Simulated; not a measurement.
# Sn2LaNi2, r2SCAN: a self-consistent calculation at fixed positions

Program: an electronic-structure code (development build), plane waves with its own PAW datasets. The cell is strained, with displaced atoms. It was generated, and needn't be a real material.

## Input

Lengths are in Å, energies in eV and positions fractional. Keys for the starting density, mixing and convergence are left out.

```yaml
crystal:
  lattice:
    - [0.013985, 4.336745, 0.017304]
    - [4.364604, 0.013985, 0.000642]
    - [2.188561, 2.155602, -4.922104]
  atoms:
    - { symbol: Sn, position: [0.363927, 0.391697, 0.191623] }
    - { symbol: Sn, position: [0.601735, 0.589776, 0.764788] }
    - { symbol: La, position: [0.948718, 0.009198, 0.998507] }
    - { symbol: Ni, position: [0.738898, 0.30422, 0.441963] }
    - { symbol: Ni, position: [0.232551, 0.718529, 0.514535] }
kpoints:
  mp_grid: { grid: [5, 5, 4], shift: [0.5, 0.5, 0.0] }
magnetization:
  spin_polarized: false
scf:
  occupations: { method: cold, width: 0.0573 }
  lower_state_search: "off"
hamiltonian:
  pseudopotentials: { kind: paw }
  xc: r2scan
basis:
  ecutwfc: 500
```

## Result

- Free energy: -30030.7762 eV per cell, -6006.1552 eV per atom (its zero depends on the PAW datasets)
- Energy extrapolated to zero smearing: -30030.7752 eV per cell
- Valence electrons: 75
- k-points at the start of the run: 51
- Spin: not polarised

Electrons near each atom are the smooth valence density's integral over a sphere (radii in Å: Sn 1.40, La 1.40, Ni 1.38). The spheres may overlap, only waves up to 11 Å⁻¹ are summed, and the values aren't ionic charges.

| Atom | Electrons |
|---|---|
| Sn 1 | 13.06 |
| Sn 2 | 13.06 |
| La 3 | 8.30 |
| Ni 4 | 17.73 |
| Ni 5 | 17.69 |

Long-wave Fourier components of the smooth valence density, as the integral over the cell of the density times exp(-iG·r), in electrons:

| h k l | d, Å | Re | Im |
|---|---|---|---|
| 0 0 1 | 4.931 | -18.8 | -3.53 |
| 0 1 0 | 3.991 | -18.6 | -0.72 |
| 0 1 1 | 3.991 | -7.68 | -3.16 |
| 1 0 0 | 3.982 | -8.41 | 0.36 |
| 1 0 1 | 3.958 | -4.36 | -0.67 |
| 1 1 1 | 3.086 | -7.37 | 1.87 |
| 1 -1 0 | 3.066 | -6.14 | -1.96 |
| 1 0 -1 | 2.630 | 3.71 | 1.04 |
| 0 1 -1 | 2.626 | 20.4 | -3.16 |
| 0 1 2 | 2.626 | 14.1 | 3.03 |
| 1 1 0 | 2.623 | 30.2 | 1.70 |
| 1 -1 -1 | 2.610 | 29.7 | 1.57 |
| 1 0 2 | 2.610 | -2.56 | -0.94 |
| 1 1 2 | 2.609 | 30.2 | 9.60 |

This state isn't known to be the ground state. Spin polarisation was switched off, and a magnetic state may lie much lower.
